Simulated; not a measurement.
# ScPt2Si2, a composed functional +U: a self-consistent calculation at fixed positions

Program: an electronic-structure code (development build), plane waves with its own PAW datasets. The cell is a known structure type with other elements put in, then strained and with its atoms displaced. It was generated, and needn't be a real material.

## Input

Lengths are in Å, energies in eV and positions fractional. Keys for the starting density, mixing and convergence are left out.

```yaml
crystal:
  lattice:
    - [0.085615, 3.998071, 0.0386]
    - [3.831943, 0.085615, 0.122833]
    - [1.801936, 1.992556, -5.003462]
  atoms:
    - { symbol: Sc, position: [0.994679, 0.014029, 0.004682] }
    - { symbol: Pt, position: [0.735628, 0.244008, 0.493806] }
    - { symbol: Pt, position: [0.264535, 0.752098, 0.503359] }
    - { symbol: Si, position: [0.383047, 0.389442, 0.235368] }
    - { symbol: Si, position: [0.602794, 0.636068, 0.755014] }
kpoints:
  mp_grid: { grid: [5, 5, 4], shift: [0.5, 0.5, 0.5] }
magnetization:
  spin_polarized: false
scf:
  occupations: { method: fermi_dirac }
  lower_state_search: "off"
hamiltonian:
  pseudopotentials: { kind: paw }
  xc: { exchange: { pbe: 0.12, b88: 0.88 }, correlation: pbe }
  hubbard:
    projectors: all-electron-ortho-atomic
    sites: [{ species: Pt, l: d, u_eff: 7.46 }]
basis:
  ecutwfc: 420
```

## Result

- Free energy: -28531.6899 eV per cell, -5706.3380 eV per atom (its zero depends on the PAW datasets)
- Energy extrapolated to zero smearing: -28531.6475 eV per cell
- Valence electrons: 55
- k-points at the start of the run: 50
- Spin: not polarised

Electrons near each atom are the smooth valence density's integral over a sphere (radii in Å: Sc 1.40, Pt 1.40, Si 1.40). The spheres may overlap, only waves up to 11 Å⁻¹ are summed, and the values aren't ionic charges.

| Atom | Electrons |
|---|---|
| Sc 1 | 9.44 |
| Pt 2 | 17.66 |
| Pt 3 | 17.68 |
| Si 4 | 4.06 |
| Si 5 | 4.14 |

Eigenvalues of the Hubbard occupation matrices (for one spin):

- Pt 2 5d: 0.91 0.92 0.93 0.94 0.95
- Pt 3 5d: 0.91 0.92 0.93 0.94 0.95

Long-wave Fourier components of the smooth valence density, as its integral over the cell times exp(-iG·r), in electrons:

| h k l | d, Å | Re | Im |
|---|---|---|---|
| 0 0 1 | 5.076 | -20.9 | -0.52 |
| 1 0 0 | 3.739 | 2.33 | 0.12 |
| 1 0 1 | 3.696 | 8.13 | -0.12 |
| 0 1 0 | 3.654 | 5.51 | -0.45 |
| 0 1 1 | 3.507 | 3.34 | -0.75 |
| 1 1 1 | 2.823 | -12.8 | -0.94 |
| 1 -1 0 | 2.705 | -12.7 | 1.16 |
| 0 1 -1 | 2.616 | 6.46 | -0.42 |
| 1 0 -1 | 2.604 | 7.36 | 0.35 |
| 1 0 2 | 2.560 | 3.40 | -0.10 |
| 0 0 2 | 2.538 | 22.5 | -0.08 |
| 1 1 0 | 2.531 | 23.7 | -0.08 |
| 0 1 2 | 2.459 | 7.13 | -0.73 |
| 1 -1 1 | 2.420 | 22.2 | 0.38 |

This state isn't known to be the ground state.
